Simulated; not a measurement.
# S4SiInCd, revPBE0: a self-consistent calculation at fixed positions

Program: an electronic-structure code (development build), plane waves with its own PAW datasets. The cell is a known structure type with other elements put in, at an estimated volume. It was generated, and needn't be a real material.

## Input

Lengths are in Å, energies in eV and positions fractional. Keys for the starting density, mixing and convergence are left out.

```yaml
crystal:
  lattice:
    - [3.938447, 0.0, 0.0]
    - [-1.969224, 3.410796, 0.0]
    - [0.0, 0.0, 12.801212]
  atoms:
    - { symbol: S, position: [0.0, 0.0, 0.342] }
    - { symbol: S, position: [0.3333, 0.6667, 0.102] }
    - { symbol: Si, position: [0.3333, 0.6667, 0.286] }
    - { symbol: In, position: [0.3333, 0.6667, 0.804] }
    - { symbol: Cd, position: [0.0, 0.0, 0.537] }
    - { symbol: S, position: [0.6667, 0.3333, 0.923] }
    - { symbol: S, position: [0.3333, 0.6667, 0.611] }
kpoints:
  mp_grid: { grid: [3, 3, 1], shift: [0, 0, 0] }
magnetization:
  spin_polarized: false
scf:
  occupations: { method: fermi_dirac }
hamiltonian:
  pseudopotentials: { kind: paw }
  xc: revpbe0
basis:
  ecutwfc: 420
```

## Result

The hybrid ran on the mesh above. Its free energy and density were then corrected to a 5×5×2 mesh, by adding the change that a revPBE run showed between the two meshes.

- Free energy: -18123.7215 eV per cell, -2589.1031 eV per atom (its zero depends on the PAW datasets)
- Valence electrons: 61
- k-points at the start of the run: 4
- Spin: not polarised

Electrons near each atom are the smooth valence density's integral over a sphere (radii in Å: S 1.32, Si 1.40, In 1.40, Cd 1.40). The spheres may overlap, only waves up to 11 Å⁻¹ are summed, and the values aren't ionic charges.

| Atom | Electrons |
|---|---|
| S 1 | 5.40 |
| S 2 | 5.05 |
| Si 3 | 3.18 |
| In 4 | 11.30 |
| Cd 5 | 18.86 |
| S 6 | 5.04 |
| S 7 | 5.51 |

Long-wave Fourier components of the smooth valence density, as its integral over the cell times exp(-iG·r), in electrons:

| h k l | d, Å | Re | Im |
|---|---|---|---|
| 0 0 1 | 12.801 | -13.3 | 10.7 |
| 0 0 2 | 6.401 | 7.99 | -1.00 |
| 0 0 3 | 4.267 | -14.4 | 9.75 |
| 1 -1 0 | 3.411 | 8.11 | 11.1 |
| 0 1 0 | 3.411 | 8.11 | 11.1 |
| 1 0 0 | 3.411 | 8.11 | -11.1 |
| 1 -1 1 | 3.296 | -22.5 | -3.49 |
| 1 -1 -1 | 3.296 | -13.5 | 3.05 |
| 0 1 1 | 3.296 | -22.5 | -3.49 |
| 0 1 -1 | 3.296 | -13.5 | 3.05 |
| 1 0 1 | 3.296 | -13.5 | -3.05 |
| 1 0 -1 | 3.296 | -22.5 | 3.49 |
| 0 0 4 | 3.200 | 2.04 | -21.9 |
| 1 -1 2 | 3.010 | 15.0 | -10.8 |

This state isn't known to be the ground state.
